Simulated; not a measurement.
# Hg2In4S8, a composed functional: a self-consistent calculation at fixed positions

Program: an electronic-structure code (development build), plane waves with its own PAW datasets. The cell is strained, with displaced atoms. It was generated, and needn't be a real material.

## Input

Lengths are in Å, energies in eV and positions fractional. Keys for the starting density, mixing and convergence are left out.

```yaml
crystal:
  lattice:
    - [0.040428, 5.402063, 5.406967]
    - [5.441706, 0.018272, 5.429124]
    - [5.468889, 5.451403, -0.008911]
  atoms:
    - { symbol: Hg, position: [0.014384, 0.984361, 0.041295] }
    - { symbol: Hg, position: [0.275234, 0.264213, 0.227119] }
    - { symbol: In, position: [0.660647, 0.628924, 0.619772] }
    - { symbol: In, position: [0.138654, 0.649997, 0.587486] }
    - { symbol: In, position: [0.595706, 0.639738, 0.117697] }
    - { symbol: In, position: [0.648998, 0.118121, 0.595042] }
    - { symbol: S, position: [0.393316, 0.37588, 0.394002] }
    - { symbol: S, position: [0.400679, 0.878661, 0.868587] }
    - { symbol: S, position: [0.410901, 0.387622, 0.836486] }
    - { symbol: S, position: [0.875622, 0.393297, 0.910339] }
    - { symbol: S, position: [0.856185, 0.366305, 0.380298] }
    - { symbol: S, position: [0.824184, 0.831871, 0.869322] }
    - { symbol: S, position: [0.414309, 0.829506, 0.358243] }
    - { symbol: S, position: [0.871982, 0.82, 0.443814] }
kpoints:
  mp_grid: { grid: [3, 3, 3], shift: [0.5, 0.0, 0.0] }
magnetization:
  spin_polarized: false
scf:
  occupations: { method: fermi_dirac }
  lower_state_search: "off"
hamiltonian:
  pseudopotentials: { kind: paw }
  xc: { exchange: { rpbe: 0.38, b88: 0.62 }, correlation: pbesol }
basis:
  ecutwfc: 420
```

## Result

- Free energy: -57479.7020 eV per cell, -4105.6930 eV per atom (its zero depends on the PAW datasets)
- Energy extrapolated to zero smearing: -57479.7006 eV per cell
- Valence electrons: 140
- k-points at the start of the run: 14
- Spin: not polarised

Electrons near each atom are the smooth valence density's integral over a sphere (radii in Å: Hg 1.40, In 1.40, S 1.32). The spheres may overlap, only waves up to 11 Å⁻¹ are summed, and the values aren't ionic charges.

| Atom | Electrons |
|---|---|
| Hg 1 | 18.57 |
| Hg 2 | 18.58 |
| In 3 | 11.55 |
| In 4 | 11.57 |
| In 5 | 11.80 |
| In 6 | 11.56 |
| S 7 | 5.45 |
| S 8 | 5.46 |
| S 9 | 5.30 |
| S 10 | 5.33 |
| S 11 | 5.33 |
| S 12 | 5.47 |
| S 13 | 5.43 |
| S 14 | 5.74 |

Long-wave Fourier components of the smooth valence density, as the integral over the cell of the density times exp(-iG·r), in electrons:

| h k l | d, Å | Re | Im |
|---|---|---|---|
| 0 0 1 | 6.297 | -0.57 | -7.56 |
| 1 1 1 | 6.283 | 1.13 | -11.8 |
| 0 1 0 | 6.255 | -1.21 | 5.19 |
| 1 0 0 | 6.221 | -3.82 | 1.39 |
| 0 1 1 | 5.435 | -1.64 | -3.39 |
| 1 1 0 | 5.422 | -0.15 | 3.01 |
| 1 0 1 | 5.417 | -7.44 | -5.83 |
| 1 1 2 | 3.861 | 28.2 | -3.12 |
| 0 1 -1 | 3.844 | 28.8 | -0.76 |
| 1 2 1 | 3.843 | 31.1 | -6.44 |
| 1 0 -1 | 3.834 | 28.7 | -4.75 |
| 2 1 1 | 3.821 | 30.1 | -6.24 |
| 1 -1 0 | 3.813 | 29.0 | -2.17 |
| 1 2 2 | 3.287 | 24.3 | -28.3 |

This state isn't known to be the ground state.
